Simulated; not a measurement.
# Pt2CaRh2, PBE: a self-consistent calculation at fixed positions

Program: an electronic-structure code (development build), plane waves with its own PAW datasets. The cell is a known structure type with other elements put in, then strained and with its atoms displaced. It was generated, and needn't be a real material.

## Input

Lengths are in Å, energies in eV and positions fractional. Keys for the starting density, mixing and convergence are left out.

```yaml
crystal:
  lattice:
    - [0.086868, 4.234652, 0.023817]
    - [4.171747, 0.086868, 0.124113]
    - [1.969523, 2.130098, -5.372957]
  atoms:
    - { symbol: Pt, position: [0.427355, 0.436382, 0.201692] }
    - { symbol: Pt, position: [0.636081, 0.637404, 0.739764] }
    - { symbol: Ca, position: [0.969303, 0.003291, 0.959062] }
    - { symbol: Rh, position: [0.758511, 0.232366, 0.457643] }
    - { symbol: Rh, position: [0.257753, 0.725216, 0.489121] }
kpoints:
  mp_grid: { grid: [5, 5, 4], shift: [0.0, 0.0, 0.5] }
magnetization:
  spin_polarized: false
scf:
  occupations: { method: fermi_dirac }
  lower_state_search: "off"
hamiltonian:
  pseudopotentials: { kind: paw }
  xc: pbe
basis:
  ecutwfc: 420
```

## Result

- Free energy: -39668.6420 eV per cell, -7933.7284 eV per atom (its zero depends on the PAW datasets)
- Energy extrapolated to zero smearing: -39668.5203 eV per cell
- Valence electrons: 80
- k-points at the start of the run: 50
- Spin: not polarised

Electrons near each atom are the smooth valence density's integral over a sphere (radii in Å: Pt 1.40, Ca 1.40, Rh 1.40). The spheres may overlap, only waves up to 11 Å⁻¹ are summed, and the values aren't ionic charges.

| Atom | Electrons |
|---|---|
| Pt 1 | 17.23 |
| Pt 2 | 17.17 |
| Ca 3 | 8.45 |
| Rh 4 | 16.30 |
| Rh 5 | 16.40 |

Long-wave Fourier components of the smooth valence density, as its integral over the cell times exp(-iG·r), in electrons:

| h k l | d, Å | Re | Im |
|---|---|---|---|
| 0 0 1 | 5.440 | -17.3 | -2.12 |
| 0 1 0 | 3.967 | -14.6 | 4.70 |
| 1 0 0 | 3.957 | -13.9 | 5.51 |
| 1 0 1 | 3.931 | -9.95 | 3.55 |
| 0 1 1 | 3.815 | -13.1 | 1.85 |
| 1 1 1 | 3.030 | 5.14 | -8.28 |
| 1 -1 0 | 2.909 | 5.79 | 5.67 |
| 0 1 -1 | 2.818 | 16.7 | -5.49 |
| 1 0 -1 | 2.767 | 12.7 | -3.67 |
| 1 0 2 | 2.741 | 12.4 | 4.38 |
| 0 0 2 | 2.720 | 4.74 | 1.95 |
| 1 1 0 | 2.705 | 29.3 | 0.18 |
| 0 1 2 | 2.658 | 19.5 | 5.60 |
| 1 -1 1 | 2.603 | 25.5 | 2.47 |

This state isn't known to be the ground state.
